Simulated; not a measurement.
# V2F2Br2, a composed functional: a self-consistent calculation at fixed positions

Program: an electronic-structure code (development build), plane waves with its own PAW datasets. The cell is a known structure type with other elements put in, at an estimated volume. It was generated, and needn't be a real material.

## Input

Lengths are in Å, energies in eV and positions fractional. Keys for the starting density, mixing and convergence are left out.

```yaml
crystal:
  lattice:
    - [3.890677, 0.0, 0.0]
    - [0.0, 3.483573, 0.0]
    - [0.0, 0.0, 8.683166]
  atoms:
    - { symbol: V, position: [0.25, 0.25, 0.104] }
    - { symbol: V, position: [0.75, 0.75, 0.896] }
    - { symbol: F, position: [0.25, 0.75, 0.963] }
    - { symbol: F, position: [0.75, 0.25, 0.037] }
    - { symbol: Br, position: [0.25, 0.75, 0.328] }
    - { symbol: Br, position: [0.75, 0.25, 0.672] }
kpoints:
  mp_grid: { grid: [5, 5, 2], shift: [0.5, 0.0, 0.0] }
magnetization:
  spin_polarized: false
scf:
  occupations: { method: cold, width: 0.0562 }
  lower_state_search: "off"
hamiltonian:
  pseudopotentials: { kind: paw }
  xc: { exchange: rpw86, correlation: pbe }
basis:
  ecutwfc: 420
```

## Result

- Free energy: -13135.6379 eV per cell, -2189.2730 eV per atom (its zero depends on the PAW datasets)
- Energy extrapolated to zero smearing: -13135.6339 eV per cell
- Valence electrons: 54
- k-points at the start of the run: 18
- Spin: not polarised

Electrons near each atom are the smooth valence density's integral over a sphere (radii in Å: V 1.40, F 0.96, Br 1.40). The spheres may overlap, only waves up to 11 Å⁻¹ are summed, and the values aren't ionic charges.

| Atom | Electrons |
|---|---|
| V 1 | 12.23 |
| V 2 | 12.23 |
| F 3 | 6.80 |
| F 4 | 6.80 |
| Br 5 | 6.06 |
| Br 6 | 6.06 |

Long-wave Fourier components of the smooth valence density, as its integral over the cell times exp(-iG·r), in electrons:

| h k l | d, Å | Re | Im |
|---|---|---|---|
| 0 0 1 | 8.683 | 26.4 | 0.00 |
| 0 0 2 | 4.342 | 11.0 | 0.00 |
| 1 0 1 | 3.551 | -15.1 | 0.00 |
| 1 0 -1 | 3.551 | 15.1 | 0.00 |
| 0 1 1 | 3.233 | -7.42 | 0.00 |
| 0 1 -1 | 3.233 | 7.42 | 0.00 |
| 1 0 2 | 2.897 | -6.72 | 0.00 |
| 1 0 -2 | 2.897 | 6.72 | 0.00 |
| 0 0 3 | 2.894 | 7.27 | 0.00 |
| 0 1 2 | 2.717 | -23.4 | 0.00 |
| 0 1 -2 | 2.717 | 23.4 | 0.00 |
| 1 1 0 | 2.595 | -0.98 | 0.00 |
| 1 -1 0 | 2.595 | 0.98 | 0.00 |
| 1 1 1 | 2.487 | -3.79 | 0.00 |

This state isn't known to be the ground state.
